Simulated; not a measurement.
# Pt2Bi2, PBE: a self-consistent calculation at fixed positions

Program: an electronic-structure code (development build), plane waves with its own PAW datasets. The cell is a known structure type with other elements put in, at an estimated volume. It was generated, and needn't be a real material.

## Input

Lengths are in Å, energies in eV and positions fractional. Keys for the starting density, mixing and convergence are left out.

```yaml
crystal:
  lattice:
    - [4.251594, 0.0, 0.0]
    - [-2.125797, 3.68199, 0.0]
    - [0.0, 0.0, 5.458046]
  atoms:
    - { symbol: Pt, position: [0.3333, 0.6667, 0.25] }
    - { symbol: Pt, position: [0.6666, 0.3333, 0.75] }
    - { symbol: Bi, position: [0.0, 0.0, 0.0] }
    - { symbol: Bi, position: [0.0, 0.0, 0.5] }
kpoints:
  mp_grid: { grid: [5, 5, 4], shift: [0.0, 0.0, 0.5] }
magnetization:
  spin_polarized: false
scf:
  occupations: { method: fermi_dirac }
  lower_state_search: "off"
hamiltonian:
  pseudopotentials: { kind: paw }
  xc: pbe
basis:
  ecutwfc: 420
```

## Result

- Free energy: -49836.7836 eV per cell, -12459.1959 eV per atom (its zero depends on the PAW datasets)
- Energy extrapolated to zero smearing: -49836.7543 eV per cell
- Valence electrons: 66
- k-points at the start of the run: 18
- Spin: not polarised

Electrons near each atom are the smooth valence density's integral over a sphere (radii in Å: Pt 1.40, Bi 1.40). The spheres may overlap, only waves up to 11 Å⁻¹ are summed, and the values aren't ionic charges.

| Atom | Electrons |
|---|---|
| Pt 1 | 17.07 |
| Pt 2 | 17.07 |
| Bi 3 | 13.10 |
| Bi 4 | 13.10 |

Long-wave Fourier components of the smooth valence density, as its integral over the cell times exp(-iG·r), in electrons:

| h k l | d, Å | Re | Im |
|---|---|---|---|
| 0 1 0 | 3.682 | 6.17 | 0.00 |
| 1 0 0 | 3.682 | 6.16 | 0.00 |
| 1 -1 0 | 3.682 | 6.16 | 0.00 |
| 0 1 1 | 3.052 | 19.2 | 0.00 |
| 0 1 -1 | 3.052 | -19.2 | 0.00 |
| 1 0 1 | 3.052 | -19.2 | -0.01 |
| 1 0 -1 | 3.052 | 19.2 | 0.01 |
| 1 -1 1 | 3.052 | 19.2 | 0.01 |
| 1 -1 -1 | 3.052 | -19.2 | -0.01 |
| 0 0 2 | 2.729 | -5.66 | 0.00 |
| 0 1 2 | 2.192 | 17.7 | 0.00 |
| 0 1 -2 | 2.192 | 17.7 | 0.00 |
| 1 0 2 | 2.192 | 17.7 | 0.00 |
| 1 0 -2 | 2.192 | 17.7 | 0.00 |

This state isn't known to be the ground state.
